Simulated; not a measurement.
# Cu5Sm, PBE: a self-consistent calculation at fixed positions

Program: an electronic-structure code (development build), plane waves with its own PAW datasets. The cell is disordered. It was generated, and needn't be a real material.

## Input

Lengths are in Å, energies in eV and positions fractional. Keys for the starting density, mixing and convergence are left out.

```yaml
crystal:
  lattice:
    - [5.145973, -0.08681, 0.116164]
    - [-0.341045, 4.68772, 0.191069]
    - [-0.138953, -0.084444, 4.07074]
  atoms:
    - { symbol: Cu, position: [0.377105, 0.599636, 0.766631] }
    - { symbol: Cu, position: [0.220444, 0.058584, 0.799917] }
    - { symbol: Cu, position: [0.984763, 0.436495, 0.999662] }
    - { symbol: Cu, position: [0.997042, 0.983466, 0.300207] }
    - { symbol: Sm, position: [0.537447, 0.250427, 0.29832] }
    - { symbol: Cu, position: [0.783721, 0.852529, 0.801908] }
kpoints:
  mp_grid: { grid: [4, 4, 5], shift: [0.0, 0.5, 0.0] }
magnetization:
  spin_polarized: false
scf:
  occupations: { method: fermi_dirac }
  lower_state_search: "off"
hamiltonian:
  pseudopotentials: { kind: paw }
  xc: pbe
basis:
  ecutwfc: 420
```

## Result

- Free energy: -41364.2324 eV per cell, -6894.0387 eV per atom (its zero depends on the PAW datasets)
- Energy extrapolated to zero smearing: -41363.8066 eV per cell
- Valence electrons: 111
- k-points at the start of the run: 40
- Spin: not polarised

Electrons near each atom are the smooth valence density's integral over a sphere (radii in Å: Cu 1.40, Sm 1.40). The spheres may overlap, only waves up to 11 Å⁻¹ are summed, and the values aren't ionic charges.

| Atom | Electrons |
|---|---|
| Cu 1 | 18.66 |
| Cu 2 | 18.91 |
| Cu 3 | 18.61 |
| Cu 4 | 18.73 |
| Sm 5 | 13.86 |
| Cu 6 | 18.71 |

Long-wave Fourier components of the smooth valence density, as its integral over the cell times exp(-iG·r), in electrons:

| h k l | d, Å | Re | Im |
|---|---|---|---|
| 1 0 0 | 5.128 | 16.6 | -7.20 |
| 0 1 0 | 4.684 | 13.4 | 0.48 |
| 0 0 1 | 4.073 | 19.9 | 21.2 |
| 1 -1 0 | 3.621 | 23.5 | 2.15 |
| 1 1 0 | 3.316 | 6.19 | 2.60 |
| 1 0 -1 | 3.204 | 0.81 | 10.6 |
| 1 0 1 | 3.175 | 26.4 | -11.0 |
| 0 1 1 | 3.107 | -34.2 | -4.91 |
| 0 1 -1 | 3.041 | 9.28 | 3.81 |
| 1 -1 -1 | 2.738 | 5.85 | -3.40 |
| 1 -1 1 | 2.676 | -26.4 | 16.1 |
| 1 1 1 | 2.583 | -9.27 | -21.5 |
| 2 0 0 | 2.564 | 8.77 | 13.8 |
| 1 1 -1 | 2.560 | -27.9 | 2.15 |

This state isn't known to be the ground state.
